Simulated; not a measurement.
# Zn12Se11As, r2SCAN: a self-consistent calculation at fixed positions

Program: an electronic-structure code (development build), plane waves with its own PAW datasets. The cell is a crystal's, with a point defect. It was generated, and needn't be a real material.

## Input

Lengths are in Å, energies in eV and positions fractional. Keys for the starting density, mixing and convergence are left out.

```yaml
crystal:
  lattice:
    - [0.0, 5.68434434, 5.68434434]
    - [5.68434434, 0.0, 5.68434434]
    - [8.52651651, 8.52651651, 0.0]
  atoms:
    - { symbol: Zn, position: [0.0, 0.0, 0.0] }
    - { symbol: Zn, position: [0.0, 0.0, 0.333333333] }
    - { symbol: Zn, position: [0.0, 0.0, 0.666666667] }
    - { symbol: Zn, position: [0.0, 0.5, 0.0] }
    - { symbol: Zn, position: [0.0, 0.5, 0.333333333] }
    - { symbol: Zn, position: [0.0, 0.5, 0.666666667] }
    - { symbol: Zn, position: [0.5, 0.0, 0.0] }
    - { symbol: Zn, position: [0.5, 0.0, 0.333333333] }
    - { symbol: Zn, position: [0.5, 0.0, 0.666666667] }
    - { symbol: Zn, position: [0.5, 0.5, 0.0] }
    - { symbol: Zn, position: [0.5, 0.5, 0.333333333] }
    - { symbol: Zn, position: [0.5, 0.5, 0.666666667] }
    - { symbol: Se, position: [0.125, 0.125, 0.083333333] }
    - { symbol: Se, position: [0.125, 0.125, 0.416666667] }
    - { symbol: Se, position: [0.125, 0.125, 0.75] }
    - { symbol: Se, position: [0.125, 0.625, 0.083333333] }
    - { symbol: Se, position: [0.125, 0.625, 0.416666667] }
    - { symbol: Se, position: [0.125, 0.625, 0.75] }
    - { symbol: Se, position: [0.625, 0.125, 0.083333333] }
    - { symbol: Se, position: [0.625, 0.125, 0.416666667] }
    - { symbol: Se, position: [0.625, 0.125, 0.75] }
    - { symbol: Se, position: [0.625, 0.625, 0.083333333] }
    - { symbol: Se, position: [0.625, 0.625, 0.416666667] }
    - { symbol: As, position: [0.625, 0.625, 0.75], spin: 1.0 }
kpoints:
  mp_grid: { grid: [3, 3, 2], shift: [0.5, 0.5, 0.5] }
magnetization:
  spin_polarized: true
scf:
  occupations: { method: gaussian, width: 0.0442 }
hamiltonian:
  pseudopotentials: { kind: paw }
  xc: r2scan
basis:
  ecutwfc: 500
```

## Result

- Free energy: -105050.1782 eV per cell, -4377.0908 eV per atom (its zero depends on the PAW datasets)
- Energy extrapolated to zero smearing: -105050.1758 eV per cell
- Valence electrons: 335
- k-points at the start of the run: 6
- Spin: collinear

Electrons near each atom are the smooth valence density's integral over a sphere (radii in Å: Zn 1.40, Se 1.40, As 1.40). The spheres may overlap, only waves up to 11 Å⁻¹ are summed, and the values aren't ionic charges. The spin moments are the program's own, from other spheres that don't overlap.

| Atom | Electrons | Spin moment, μB |
|---|---|---|
| Zn 1 | 11.31 | 0.00 |
| Zn 2 | 11.31 | 0.00 |
| Zn 3 | 11.31 | 0.00 |
| Zn 4 | 11.31 | 0.00 |
| Zn 5 | 11.31 | 0.00 |
| Zn 6 | 11.33 | 0.01 |
| Zn 7 | 11.31 | 0.00 |
| Zn 8 | 11.31 | 0.00 |
| Zn 9 | 11.33 | 0.01 |
| Zn 10 | 11.34 | 0.00 |
| Zn 11 | 11.31 | 0.00 |
| Zn 12 | 11.33 | 0.02 |
| Se 13 | 15.20 | 0.00 |
| Se 14 | 15.20 | 0.00 |
| Se 15 | 15.18 | 0.01 |
| Se 16 | 15.19 | 0.01 |
| Se 17 | 15.19 | 0.01 |
| Se 18 | 15.18 | 0.03 |
| Se 19 | 15.19 | 0.01 |
| Se 20 | 15.19 | 0.01 |
| Se 21 | 15.18 | 0.03 |
| Se 22 | 15.19 | 0.01 |
| Se 23 | 15.19 | 0.01 |
| As 24 | 14.16 | 0.08 |

Long-wave Fourier components of the smooth valence density, as its integral over the cell times exp(-iG·r), in electrons:

| h k l | d, Å | Re | Im |
|---|---|---|---|
| 0 0 1 | 9.846 | 0.01 | -0.95 |
| 1 1 1 | 6.962 | -0.91 | 0.00 |
| 0 1 0 | 6.564 | 0.61 | -0.62 |
| 0 1 1 | 6.564 | 0.63 | 0.63 |
| 1 0 0 | 6.564 | 0.61 | -0.62 |
| 1 0 1 | 6.564 | 0.63 | 0.63 |
| 1 1 2 | 5.684 | 0.01 | -0.90 |
| 1 1 0 | 5.684 | 0.01 | 0.88 |
| 0 0 2 | 4.923 | 0.93 | -0.01 |
| 0 1 2 | 4.776 | -0.62 | 0.61 |
| 1 0 -1 | 4.776 | -0.64 | -0.62 |
| 0 1 -1 | 4.776 | -0.64 | -0.62 |
| 1 0 2 | 4.776 | -0.62 | 0.61 |
| 1 1 3 | 4.019 | 0.92 | 0.00 |

This state isn't known to be the ground state.
